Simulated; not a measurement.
# F8Sn4, a composed functional: a self-consistent calculation at fixed positions

Program: an electronic-structure code (development build), plane waves with its own PAW datasets. The cell is strained, with displaced atoms. It was generated, and needn't be a real material.

## Input

Lengths are in Å, energies in eV and positions fractional. Keys for the starting density, mixing and convergence are left out.

```yaml
crystal:
  lattice:
    - [5.230866, -0.028411, 0.023073]
    - [-0.029267, 5.252911, 0.023766]
    - [0.039208, 0.039204, 8.348442]
  atoms:
    - { symbol: F, position: [0.532021, 0.183136, 0.016897] }
    - { symbol: F, position: [0.949178, 0.816461, 0.498345] }
    - { symbol: F, position: [0.011401, 0.36685, 0.013006] }
    - { symbol: F, position: [0.418858, 0.643995, 0.530615] }
    - { symbol: Sn, position: [0.216178, 0.992929, 0.162909] }
    - { symbol: Sn, position: [0.196216, 0.959336, 0.606938] }
    - { symbol: Sn, position: [0.793875, 0.463944, 0.827749] }
    - { symbol: Sn, position: [0.748038, 0.525769, 0.383371] }
    - { symbol: F, position: [0.392794, 0.243566, 0.386249] }
    - { symbol: F, position: [0.137609, 0.842293, 0.866342] }
    - { symbol: F, position: [0.849938, 0.307302, 0.608782] }
    - { symbol: F, position: [0.641755, 0.708733, 0.115729] }
kpoints:
  mp_grid: { grid: [4, 4, 2], shift: [0.5, 0.0, 0.0] }
magnetization:
  spin_polarized: false
scf:
  occupations: { method: fermi_dirac }
  lower_state_search: "off"
hamiltonian:
  pseudopotentials: { kind: paw }
  xc: { exchange: { slater: 0.44, pbe: 0.56 }, correlation: pbe }
basis:
  ecutwfc: 420
```

## Result

- Free energy: -30124.1050 eV per cell, -2510.3421 eV per atom (its zero depends on the PAW datasets)
- Energy extrapolated to zero smearing: -30124.1049 eV per cell
- Valence electrons: 112
- k-points at the start of the run: 16
- Spin: not polarised

Electrons near each atom are the smooth valence density's integral over a sphere (radii in Å: F 0.96, Sn 1.40). The spheres may overlap, only waves up to 11 Å⁻¹ are summed, and the values aren't ionic charges.

| Atom | Electrons |
|---|---|
| F 1 | 6.61 |
| F 2 | 6.89 |
| F 3 | 6.68 |
| F 4 | 6.69 |
| Sn 5 | 11.80 |
| Sn 6 | 12.73 |
| Sn 7 | 12.19 |
| Sn 8 | 12.08 |
| F 9 | 6.63 |
| F 10 | 6.62 |
| F 11 | 6.72 |
| F 12 | 6.59 |

Long-wave Fourier components of the smooth valence density, as its integral over the cell times exp(-iG·r), in electrons:

| h k l | d, Å | Re | Im |
|---|---|---|---|
| 0 0 1 | 8.348 | -7.28 | 0.10 |
| 0 1 0 | 5.253 | -3.22 | 1.96 |
| 1 0 0 | 5.231 | 8.13 | 1.47 |
| 0 1 1 | 4.464 | 2.35 | -10.7 |
| 1 0 1 | 4.451 | -2.49 | 13.9 |
| 0 1 -1 | 4.427 | 2.85 | -4.38 |
| 1 0 -1 | 4.414 | 2.50 | -12.1 |
| 0 0 2 | 4.174 | 19.4 | -4.90 |
| 1 -1 0 | 3.727 | -1.10 | -41.6 |
| 1 1 0 | 3.686 | 7.83 | -34.6 |
| 1 -1 -1 | 3.403 | -9.50 | 19.4 |
| 1 -1 1 | 3.403 | -10.4 | -11.0 |
| 1 1 1 | 3.388 | -8.98 | 13.4 |
| 1 1 -1 | 3.356 | -13.7 | -14.7 |

This state isn't known to be the ground state.
